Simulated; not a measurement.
# P2, r2SCAN: a self-consistent calculation at fixed positions

Program: an electronic-structure code (development build), plane waves with its own PAW datasets. The system is an isolated atom, molecule or cluster in a periodic box.

## Input

Lengths are in Å, energies in eV and positions fractional. Keys for the starting density, mixing and convergence are left out.

```yaml
crystal:
  lattice:
    - [10.736202, 0.0, 0.0]
    - [0.0, 9.966868, 0.0]
    - [0.0, 0.0, 12.077979]
  atoms:
    - { symbol: P, position: [0.757445, 0.386828, 0.052558] }
    - { symbol: P, position: [0.58857, 0.494986, 0.069648] }
kpoints:
  mp_grid: { grid: [1, 1, 1], shift: [0.0, 0.0, 0.0] }
magnetization:
  spin_polarized: false
scf:
  occupations: { method: gaussian, width: 0.0952 }
  lower_state_search: "off"
hamiltonian:
  pseudopotentials: { kind: paw }
  xc: r2scan
basis:
  ecutwfc: 500
```

## Result

- Free energy: -1515.7318 eV per cell, -757.8659 eV per atom (its zero depends on the PAW datasets)
- Energy extrapolated to zero smearing: -1515.7318 eV per cell
- Valence electrons: 10
- k-points at the start of the run: 1
- Spin: not polarised

Electrons near each atom are the smooth valence density's integral over a sphere (radii in Å: P 1.39). The spheres may overlap, only waves up to 11 Å⁻¹ are summed, and the values aren't ionic charges.

| Atom | Electrons |
|---|---|
| P 1 | 4.14 |
| P 2 | 4.14 |

Long-wave Fourier components of the smooth valence density, as its integral over the cell times exp(-iG·r), in electrons:

| h k l | d, Å | Re | Im |
|---|---|---|---|
| 0 0 1 | 12.078 | 8.65 | -3.49 |
| 1 0 0 | 10.736 | -3.70 | 7.04 |
| 0 1 0 | 9.967 | -7.96 | -3.10 |
| 1 0 1 | 8.024 | -0.76 | 7.60 |
| 1 0 -1 | 8.024 | -5.48 | 4.65 |
| 0 1 1 | 7.687 | -7.82 | 0.10 |
| 0 1 -1 | 7.687 | -5.91 | -5.56 |
| 1 1 0 | 7.304 | 6.15 | -5.35 |
| 1 -1 0 | 7.304 | 0.61 | -5.42 |
| 1 1 1 | 6.250 | 3.49 | -6.85 |
| 1 1 -1 | 6.250 | 7.12 | -2.45 |
| 1 -1 1 | 6.250 | -1.45 | -5.19 |
| 1 -1 -1 | 6.250 | 2.28 | -4.21 |
| 0 0 2 | 6.039 | 5.45 | -5.26 |

This state isn't known to be the ground state.
